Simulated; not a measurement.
# Ni2Bi2As2Tl10, a composed functional: a self-consistent calculation at fixed positions

Program: an electronic-structure code (development build), plane waves with its own PAW datasets. The cell is a known structure type with other elements put in, at an estimated volume. It was generated, and needn't be a real material.

## Input

Lengths are in Å, energies in eV and positions fractional. Keys for the starting density, mixing and convergence are left out.

```yaml
crystal:
  lattice:
    - [8.445206, 0.0, 0.0]
    - [-3.101163, 8.012711, 0.0]
    - [-0.620781, -2.378388, 6.109555]
  atoms:
    - { symbol: Ni, position: [0.3634, 0.7345, 0.8307] }
    - { symbol: Ni, position: [0.6366, 0.2655, 0.1693] }
    - { symbol: Bi, position: [0.23608, 0.96812, 0.40945] }
    - { symbol: Bi, position: [0.76392, 0.03188, 0.59055] }
    - { symbol: As, position: [0.1864, 0.3875, 0.1578] }
    - { symbol: As, position: [0.8136, 0.6125, 0.8422] }
    - { symbol: Tl, position: [0.501, 0.05, 0.77] }
    - { symbol: Tl, position: [0.499, 0.95, 0.23] }
    - { symbol: Tl, position: [0.228, 0.628, 0.416] }
    - { symbol: Tl, position: [0.772, 0.372, 0.584] }
    - { symbol: Tl, position: [0.235, 0.423, 0.864] }
    - { symbol: Tl, position: [0.765, 0.577, 0.136] }
    - { symbol: Tl, position: [0.917, 0.202, 0.084] }
    - { symbol: Tl, position: [0.083, 0.798, 0.916] }
    - { symbol: Tl, position: [0.347, 0.275, 0.268] }
    - { symbol: Tl, position: [0.653, 0.725, 0.732] }
kpoints:
  mp_grid: { grid: [3, 3, 3], shift: [0.5, 0.5, 0.0] }
magnetization:
  spin_polarized: false
scf:
  occupations: { method: fermi_dirac }
  lower_state_search: "off"
hamiltonian:
  pseudopotentials: { kind: paw }
  xc:
    exchange: { pbe: { weight: 1.0, kappa: 0.643, mu: 0.2092 } }
    correlation: { pbe: { weight: 1.0, beta: 0.0386 } }
basis:
  ecutwfc: 420
```

## Result

- Free energy: -160601.3195 eV per cell, -10037.5825 eV per atom (its zero depends on the PAW datasets)
- Energy extrapolated to zero smearing: -160601.1913 eV per cell
- Valence electrons: 226
- k-points at the start of the run: 14
- Spin: not polarised

Electrons near each atom are the smooth valence density's integral over a sphere (radii in Å: Ni 1.38, Bi 1.40, As 1.40, Tl 1.40). The spheres may overlap, only waves up to 11 Å⁻¹ are summed, and the values aren't ionic charges.

| Atom | Electrons |
|---|---|
| Ni 1 | 17.68 |
| Ni 2 | 17.68 |
| Bi 3 | 13.03 |
| Bi 4 | 13.03 |
| As 5 | 16.03 |
| As 6 | 16.03 |
| Tl 7 | 11.53 |
| Tl 8 | 11.53 |
| Tl 9 | 11.72 |
| Tl 10 | 11.72 |
| Tl 11 | 11.69 |
| Tl 12 | 11.69 |
| Tl 13 | 11.66 |
| Tl 14 | 11.66 |
| Tl 15 | 11.72 |
| Tl 16 | 11.72 |

Long-wave Fourier components of the smooth valence density, as its integral over the cell times exp(-iG·r), in electrons:

| h k l | d, Å | Re | Im |
|---|---|---|---|
| 1 0 0 | 7.667 | -20.3 | 0.00 |
| 0 1 0 | 7.467 | -9.54 | 0.00 |
| 1 -1 0 | 6.966 | -34.0 | 0.00 |
| 0 0 1 | 6.110 | 24.3 | 0.00 |
| 0 1 -1 | 5.890 | 26.1 | 0.00 |
| 1 0 -1 | 5.421 | 24.2 | 0.00 |
| 1 -1 1 | 4.922 | -7.18 | 0.00 |
| 1 1 0 | 4.504 | -6.40 | 0.00 |
| 1 1 -1 | 4.454 | -20.3 | 0.00 |
| 1 -1 -1 | 4.322 | 18.3 | 0.00 |
| 1 0 1 | 4.320 | -9.96 | 0.00 |
| 2 -1 0 | 4.177 | 49.1 | 0.00 |
| 1 -2 0 | 4.080 | -25.7 | 0.00 |
| 0 1 1 | 4.061 | -66.1 | 0.00 |

This state isn't known to be the ground state.
